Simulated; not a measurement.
# LiIrF6, a composed functional: a self-consistent calculation at fixed positions

Program: an electronic-structure code (development build), plane waves with its own PAW datasets. The cell is strained, with displaced atoms. It was generated, and needn't be a real material. It carries a charge of +2 e.

## Input

Lengths are in Å, energies in eV and positions fractional. Keys for the starting density, mixing and convergence are left out.

```yaml
crystal:
  lattice:
    - [2.491781, 4.302781, 0.015676]
    - [-2.476735, 4.294094, 0.023817]
    - [-2.489056, 1.448927, 4.474979]
  atoms:
    - { symbol: Li, position: [0.464564, 0.012263, 0.454689] }
    - { symbol: Ir, position: [0.950907, 0.078207, 0.9071] }
    - { symbol: F, position: [0.25151, 0.166595, 0.77738] }
    - { symbol: F, position: [0.621149, 0.485863, 0.760888] }
    - { symbol: F, position: [0.910412, 0.826462, 0.790829] }
    - { symbol: F, position: [0.775327, 0.877456, 0.230186] }
    - { symbol: F, position: [0.376659, 0.550651, 0.226544] }
    - { symbol: F, position: [0.11226, 0.112717, 0.235985] }
kpoints:
  mp_grid: { grid: [5, 5, 4], shift: [0.0, 0.5, 0.0] }
magnetization:
  spin_polarized: false
scf:
  occupations: { method: cold, width: 0.0137 }
  lower_state_search: "off"
hamiltonian:
  pseudopotentials: { kind: paw }
  xc: { exchange: r2scan, correlation: pbe }
total_charge: 2
basis:
  ecutwfc: 500
```

## Result

- Free energy: -17010.8375 eV per cell, -2126.3547 eV per atom (its zero depends on the PAW datasets)
- Energy extrapolated to zero smearing: -17010.8376 eV per cell
- Valence electrons: 60
- k-points at the start of the run: 51
- Spin: not polarised

Electrons near each atom are the smooth valence density's integral over a sphere (radii in Å: Li 1.40, Ir 1.40, F 0.96). The spheres may overlap, only waves up to 11 Å⁻¹ are summed, and the values aren't ionic charges.

| Atom | Electrons |
|---|---|
| Li 1 | 3.23 |
| Ir 2 | 17.34 |
| F 3 | 6.65 |
| F 4 | 6.90 |
| F 5 | 6.72 |
| F 6 | 6.57 |
| F 7 | 6.53 |
| F 8 | 6.58 |

Long-wave Fourier components of the smooth valence density, as the integral over the cell of the density times exp(-iG·r), in electrons:

| h k l | d, Å | Re | Im |
|---|---|---|---|
| 0 0 1 | 4.464 | 13.6 | 5.59 |
| 1 0 0 | 4.103 | 11.2 | 2.13 |
| 0 1 1 | 4.099 | 13.3 | -1.97 |
| 1 1 0 | 4.082 | 11.4 | -1.47 |
| 1 1 1 | 3.632 | 14.0 | 2.52 |
| 1 0 -1 | 3.620 | 16.5 | -2.53 |
| 0 1 0 | 3.603 | 14.5 | -3.59 |
| 0 1 2 | 2.650 | 5.92 | 6.20 |
| 1 0 1 | 2.646 | 4.57 | 6.71 |
| 1 1 -1 | 2.630 | 5.36 | -1.84 |
| 2 1 0 | 2.486 | -4.93 | 3.65 |
| 1 -1 -1 | 2.484 | -2.86 | 1.00 |
| 1 2 1 | 2.478 | -4.87 | 0.10 |
| 1 1 2 | 2.283 | 0.70 | 3.07 |

This state isn't known to be the ground state.
